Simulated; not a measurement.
# Sn2Pr2, PBE: a self-consistent calculation at fixed positions

Program: an electronic-structure code (development build), plane waves with its own PAW datasets. The cell is a known structure type with other elements put in, at an estimated volume. It was generated, and needn't be a real material.

## Input

Lengths are in Å, energies in eV and positions fractional. Keys for the starting density, mixing and convergence are left out.

```yaml
crystal:
  lattice:
    - [3.13202016, 3.13202016, 6.26404031]
    - [6.26404031, 3.13202016, 3.13202016]
    - [3.13202016, 6.26404031, 3.13202016]
  atoms:
    - { symbol: Sn, position: [0.0, 0.0, 0.0] }
    - { symbol: Sn, position: [0.5, 0.5, 0.5] }
    - { symbol: Pr, position: [0.25, 0.25, 0.25] }
    - { symbol: Pr, position: [0.75, 0.75, 0.75] }
kpoints:
  mp_grid: { grid: [5, 5, 5], shift: [0.5, 0.5, 0.5] }
magnetization:
  spin_polarized: false
scf:
  occupations: { method: fermi_dirac }
hamiltonian:
  pseudopotentials: { kind: paw }
  xc: pbe
basis:
  ecutwfc: 420
```

## Result

- Free energy: -25918.4354 eV per cell, -6479.6088 eV per atom (its zero depends on the PAW datasets)
- Energy extrapolated to zero smearing: -25918.0342 eV per cell
- Valence electrons: 54
- k-points at the start of the run: 19
- Spin: not polarised

Electrons near each atom are the smooth valence density's integral over a sphere (radii in Å: Sn 1.40, Pr 1.40). The spheres may overlap, only waves up to 11 Å⁻¹ are summed, and the values aren't ionic charges.

| Atom | Electrons |
|---|---|
| Sn 1 | 12.42 |
| Sn 2 | 12.42 |
| Pr 3 | 10.41 |
| Pr 4 | 10.41 |

Long-wave Fourier components of the smooth valence density, as its integral over the cell times exp(-iG·r), in electrons:

| h k l | d, Å | Re | Im |
|---|---|---|---|
| 2 2 2 | 3.616 | 4.95 | 0.00 |
| 0 1 1 | 3.616 | 4.95 | 0.00 |
| 1 1 0 | 3.616 | 4.95 | 0.00 |
| 1 0 1 | 3.616 | 4.95 | 0.00 |
| 1 2 1 | 3.132 | 28.6 | 0.00 |
| 1 1 2 | 3.132 | 28.6 | 0.00 |
| 2 1 1 | 3.132 | 28.6 | 0.00 |
| 2 3 3 | 2.215 | 18.2 | 0.00 |
| 3 3 2 | 2.215 | 18.2 | 0.00 |
| 3 2 3 | 2.215 | 18.2 | 0.00 |
| 0 1 -1 | 2.215 | 18.2 | 0.00 |
| 1 0 -1 | 2.215 | 18.2 | 0.00 |
| 1 -1 0 | 2.215 | 18.2 | 0.00 |
| 3 4 3 | 1.889 | 5.47 | 0.00 |

This state isn't known to be the ground state.
